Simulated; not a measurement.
# F4Ni2, HSE06: a self-consistent calculation at fixed positions

Program: an electronic-structure code (development build), plane waves with its own PAW datasets. The cell is strained, with displaced atoms. It was generated, and needn't be a real material.

## Input

Lengths are in Å, energies in eV and positions fractional. Keys for the starting density, mixing and convergence are left out.

```yaml
crystal:
  lattice:
    - [4.600197, -0.088177, 0.028692]
    - [-0.088177, 4.585923, 0.035532]
    - [0.019028, 0.023564, 2.985369]
  atoms:
    - { symbol: F, position: [0.304883, 0.300486, 0.003837], spin: 0.0 }
    - { symbol: F, position: [0.181001, 0.800769, 0.49453], spin: 0.0 }
    - { symbol: F, position: [0.702163, 0.693804, 0.990211], spin: 0.0 }
    - { symbol: F, position: [0.799998, 0.196977, 0.501028], spin: 0.0 }
    - { symbol: Ni, position: [0.00874, 0.988779, 0.002026], spin: 2.0 }
    - { symbol: Ni, position: [0.498622, 0.496706, 0.512681], spin: -2.0 }
kpoints:
  mp_grid: { grid: [4, 4, 6], shift: [0, 0, 0] }
magnetization:
  spin_polarized: true
scf:
  occupations: { method: fermi_dirac }
hamiltonian:
  pseudopotentials: { kind: paw }
  xc: hse06
basis:
  ecutwfc: 420
```

## Result

- Free energy: -14910.9399 eV per cell, -2485.1567 eV per atom (its zero depends on the PAW datasets)
- Energy extrapolated to zero smearing: -14910.9399 eV per cell
- Valence electrons: 64
- k-points at the start of the run: 52
- Spin: collinear
- Total spin moment of the cell: about 0.0 μB

Electrons near each atom are the smooth valence density's integral over a sphere (radii in Å: F 0.96, Ni 1.38). The spheres may overlap, only waves up to 11 Å⁻¹ are summed, and the values aren't ionic charges. The spin moments are the program's own, from other spheres that don't overlap.

| Atom | Electrons | Spin moment, μB |
|---|---|---|
| F 1 | 6.82 | -0.03 |
| F 2 | 6.82 | 0.04 |
| F 3 | 6.82 | -0.03 |
| F 4 | 6.78 | 0.03 |
| Ni 5 | 17.97 | 1.72 |
| Ni 6 | 17.80 | -1.73 |

Long-wave Fourier components of the smooth valence density, as its integral over the cell times exp(-iG·r), in electrons:

| h k l | d, Å | Re | Im |
|---|---|---|---|
| 1 0 0 | 4.597 | 0.60 | -0.59 |
| 0 1 0 | 4.583 | -0.13 | 0.70 |
| 1 -1 0 | 3.310 | 30.5 | -2.84 |
| 1 1 0 | 3.185 | 29.8 | 1.41 |
| 0 0 1 | 2.985 | 0.03 | 0.95 |
| 0 1 1 | 2.520 | 17.9 | -0.21 |
| 1 0 1 | 2.519 | 17.2 | -1.97 |
| 1 0 -1 | 2.489 | 18.3 | 0.52 |
| 0 1 -1 | 2.483 | 18.1 | 2.26 |
| 2 0 0 | 2.299 | 9.23 | -1.56 |
| 0 2 0 | 2.292 | 8.69 | 1.77 |
| 1 -1 -1 | 2.219 | 15.8 | -2.31 |
| 1 -1 1 | 2.214 | 15.5 | -0.26 |
| 1 1 1 | 2.200 | -15.5 | -0.21 |

This state isn't known to be the ground state.
